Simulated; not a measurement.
# Be2Pt2, a composed functional: a self-consistent calculation at fixed positions

Program: an electronic-structure code (development build), plane waves with its own PAW datasets. The cell is a known structure type with other elements put in, at an estimated volume. It was generated, and needn't be a real material.

## Input

Lengths are in Å, energies in eV and positions fractional. Keys for the starting density, mixing and convergence are left out.

```yaml
crystal:
  lattice:
    - [3.08457, 0.0, 0.0]
    - [-1.542285, 2.67132, 0.0]
    - [0.0, 0.0, 5.007567]
  atoms:
    - { symbol: Be, position: [0.66667, 0.33333, 0.0] }
    - { symbol: Be, position: [0.33334, 0.66667, 0.5] }
    - { symbol: Pt, position: [0.66667, 0.33333, 0.378] }
    - { symbol: Pt, position: [0.33334, 0.66667, 0.878] }
kpoints:
  mp_grid: { grid: [4, 4, 2], shift: [0, 0, 0] }
magnetization:
  spin_polarized: false
scf:
  occupations: { method: fermi_dirac, width: 0.0121 }
hamiltonian:
  pseudopotentials: { kind: paw }
  xc:
    exchange: pbe
    correlation: pbe
    exx: { coeff: 0.497, omega: 0.252 }
basis:
  ecutwfc: 420
```

## Result

The hybrid ran on the mesh above. Its free energy and density were then corrected to a 7×7×4 mesh, by adding the change that a PBE run showed between the two meshes.

- Free energy: -25236.2889 eV per cell, -6309.0722 eV per atom (its zero depends on the PAW datasets)
- Valence electrons: 40
- k-points at the start of the run: 8
- Spin: not polarised

Electrons near each atom are the smooth valence density's integral over a sphere (radii in Å: Be 1.31, Pt 1.40). The spheres may overlap, only waves up to 11 Å⁻¹ are summed, and the values aren't ionic charges.

| Atom | Electrons |
|---|---|
| Be 1 | 5.77 |
| Be 2 | 5.77 |
| Pt 3 | 17.84 |
| Pt 4 | 17.84 |

Long-wave Fourier components of the smooth valence density, as its integral over the cell times exp(-iG·r), in electrons:

| h k l | d, Å | Re | Im |
|---|---|---|---|
| 0 1 0 | 2.671 | -10.2 | 0.00 |
| 1 0 0 | 2.671 | -10.2 | 0.00 |
| 1 -1 0 | 2.671 | -10.2 | 0.00 |
| 0 0 2 | 2.504 | 1.54 | 18.0 |
| 0 1 1 | 2.357 | -10.0 | 9.77 |
| 0 1 -1 | 2.357 | 10.0 | 9.77 |
| 1 0 1 | 2.357 | 10.0 | -9.77 |
| 1 0 -1 | 2.357 | -10.0 | -9.77 |
| 1 -1 1 | 2.357 | -10.0 | 9.77 |
| 1 -1 -1 | 2.357 | 10.0 | 9.77 |
| 1 0 2 | 1.827 | -0.21 | -5.43 |
| 1 0 -2 | 1.827 | -0.21 | 5.43 |
| 1 -1 2 | 1.827 | -0.21 | -5.43 |
| 1 -1 -2 | 1.827 | -0.21 | 5.43 |

This state isn't known to be the ground state.
